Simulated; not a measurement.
# Ru2Eu4Ge6, RPBE: a self-consistent calculation at fixed positions

Program: an electronic-structure code (development build), plane waves with its own PAW datasets. The cell is a known structure type with other elements put in, at an estimated volume. It was generated, and needn't be a real material.

## Input

Lengths are in Å, energies in eV and positions fractional. Keys for the starting density, mixing and convergence are left out.

```yaml
crystal:
  lattice:
    - [5.595759, 0.0, 0.0]
    - [-2.797879, 4.846074, 0.0]
    - [0.0, 0.0, 8.564462]
  atoms:
    - { symbol: Ru, position: [0.0, 0.0, 0.0] }
    - { symbol: Ru, position: [0.0, 0.0, 0.5] }
    - { symbol: Eu, position: [0.66667, 0.33333, 0.55235] }
    - { symbol: Eu, position: [0.33334, 0.66667, 0.05235] }
    - { symbol: Eu, position: [0.66667, 0.33333, 0.94765] }
    - { symbol: Eu, position: [0.33333, 0.66666, 0.44765] }
    - { symbol: Ge, position: [0.3178, 0.1589, 0.25] }
    - { symbol: Ge, position: [0.1589, 0.3178, 0.75] }
    - { symbol: Ge, position: [0.8411, 0.1589, 0.25] }
    - { symbol: Ge, position: [0.6822, 0.8411, 0.75] }
    - { symbol: Ge, position: [0.8411, 0.6822, 0.25] }
    - { symbol: Ge, position: [0.1589, 0.8411, 0.75] }
kpoints:
  mp_grid: { grid: [4, 4, 2], shift: [0.0, 0.0, 0.5] }
magnetization:
  spin_polarized: false
scf:
  occupations: { method: fermi_dirac, width: 0.1382 }
  lower_state_search: "off"
hamiltonian:
  pseudopotentials: { kind: paw }
  xc: rpbe
basis:
  ecutwfc: 420
```

## Result

- Free energy: -72666.4788 eV per cell, -6055.5399 eV per atom (its zero depends on the PAW datasets)
- Energy extrapolated to zero smearing: -72664.0531 eV per cell
- Valence electrons: 184
- k-points at the start of the run: 4
- Spin: not polarised

Electrons near each atom are the smooth valence density's integral over a sphere (radii in Å: Ru 1.40, Eu 1.40, Ge 1.40). The spheres may overlap, only waves up to 11 Å⁻¹ are summed, and the values aren't ionic charges.

| Atom | Electrons |
|---|---|
| Ru 1 | 15.30 |
| Ru 2 | 15.30 |
| Eu 3 | 14.88 |
| Eu 4 | 14.88 |
| Eu 5 | 14.88 |
| Eu 6 | 14.88 |
| Ge 7 | 13.08 |
| Ge 8 | 13.08 |
| Ge 9 | 13.08 |
| Ge 10 | 13.08 |
| Ge 11 | 13.08 |
| Ge 12 | 13.08 |

Long-wave Fourier components of the smooth valence density, as its integral over the cell times exp(-iG·r), in electrons:

| h k l | d, Å | Re | Im |
|---|---|---|---|
| 1 -1 0 | 4.846 | 15.7 | 0.00 |
| 0 1 0 | 4.846 | 15.7 | 0.00 |
| 1 0 0 | 4.846 | 15.7 | 0.00 |
| 0 0 2 | 4.282 | -4.24 | 0.00 |
| 1 -1 1 | 4.218 | -3.73 | 0.00 |
| 1 -1 -1 | 4.218 | 3.73 | 0.00 |
| 0 1 1 | 4.218 | -3.73 | 0.00 |
| 0 1 -1 | 4.218 | 3.73 | 0.00 |
| 1 0 1 | 4.218 | 3.73 | 0.00 |
| 1 0 -1 | 4.218 | -3.73 | 0.00 |
| 0 1 2 | 3.209 | -8.94 | 0.00 |
| 0 1 -2 | 3.209 | -8.94 | 0.00 |
| 1 -1 2 | 3.209 | -8.94 | 0.00 |
| 1 -1 -2 | 3.209 | -8.94 | 0.00 |

This state isn't known to be the ground state.
